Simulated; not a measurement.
# Fe2O4H2, r2SCAN: a self-consistent calculation at fixed positions

Program: an electronic-structure code (development build), plane waves with its own PAW datasets. The cell matches entry 9017382 of the Crystallography Open Database, at 0.982 times its volume per atom.

## Input

Lengths are in Å, energies in eV and positions fractional. Keys for the starting density, mixing and convergence are left out.

```yaml
crystal:
  lattice:
    - [1.52585793, 6.22768725, 0.0]
    - [1.52585793, -6.22768725, 0.0]
    - [0.0, 0.0, -3.85291553]
  atoms:
    - { symbol: Fe, position: [0.686, 0.314, 0.75] }
    - { symbol: Fe, position: [0.314, 0.686, 0.25] }
    - { symbol: O, position: [0.2852, 0.7148, 0.7074] }
    - { symbol: O, position: [0.7148, 0.2852, 0.2074] }
    - { symbol: O, position: [0.0738, 0.9262, 0.7098] }
    - { symbol: O, position: [0.9262, 0.0738, 0.2098] }
    - { symbol: H, position: [0.0186, 0.9814, 0.615] }
    - { symbol: H, position: [0.9814, 0.0186, 0.115] }
kpoints:
  mp_grid: { grid: [6, 6, 5], shift: [0.0, 0.0, 0.5] }
magnetization:
  spin_polarized: false
scf:
  occupations: { method: gaussian, width: 0.1301 }
  lower_state_search: "off"
hamiltonian:
  pseudopotentials: { kind: paw }
  xc: r2scan
basis:
  ecutwfc: 500
```

## Result

- Free energy: -11272.1465 eV per cell, -1409.0183 eV per atom (its zero depends on the PAW datasets)
- Energy extrapolated to zero smearing: -11272.1034 eV per cell
- Valence electrons: 58
- k-points at the start of the run: 39
- Spin: not polarised

Electrons near each atom are the smooth valence density's integral over a sphere (radii in Å: Fe 1.40, O 0.95, H 0.66). The spheres may overlap, only waves up to 11 Å⁻¹ are summed, and the values aren't ionic charges.

| Atom | Electrons |
|---|---|
| Fe 1 | 16.32 |
| Fe 2 | 16.32 |
| O 3 | 5.74 |
| O 4 | 5.74 |
| O 5 | 6.02 |
| O 6 | 6.02 |
| H 7 | 1.70 |
| H 8 | 1.70 |

Long-wave Fourier components of the smooth valence density, as the integral over the cell of the density times exp(-iG·r), in electrons:

| h k l | d, Å | Re | Im |
|---|---|---|---|
| 1 -1 0 | 6.228 | -21.8 | 0.00 |
| 1 -1 1 | 3.276 | 20.7 | 1.03 |
| 1 -1 -1 | 3.276 | -20.7 | 1.03 |
| 2 -2 0 | 3.114 | 3.25 | 0.00 |
| 0 1 0 | 2.964 | -1.60 | 0.00 |
| 1 0 0 | 2.964 | -1.60 | 0.00 |
| 1 -2 0 | 2.459 | 25.5 | 0.00 |
| 2 -1 0 | 2.459 | 25.5 | 0.00 |
| 2 -2 1 | 2.422 | -6.69 | 3.69 |
| 2 -2 -1 | 2.422 | 6.69 | 3.69 |
| 0 1 1 | 2.349 | 7.64 | -2.87 |
| 0 1 -1 | 2.349 | -7.64 | -2.87 |
| 1 0 1 | 2.349 | -7.64 | 2.87 |
| 1 0 -1 | 2.349 | 7.64 | 2.87 |

This state isn't known to be the ground state. Spin polarisation was switched off, and a magnetic state may lie much lower.
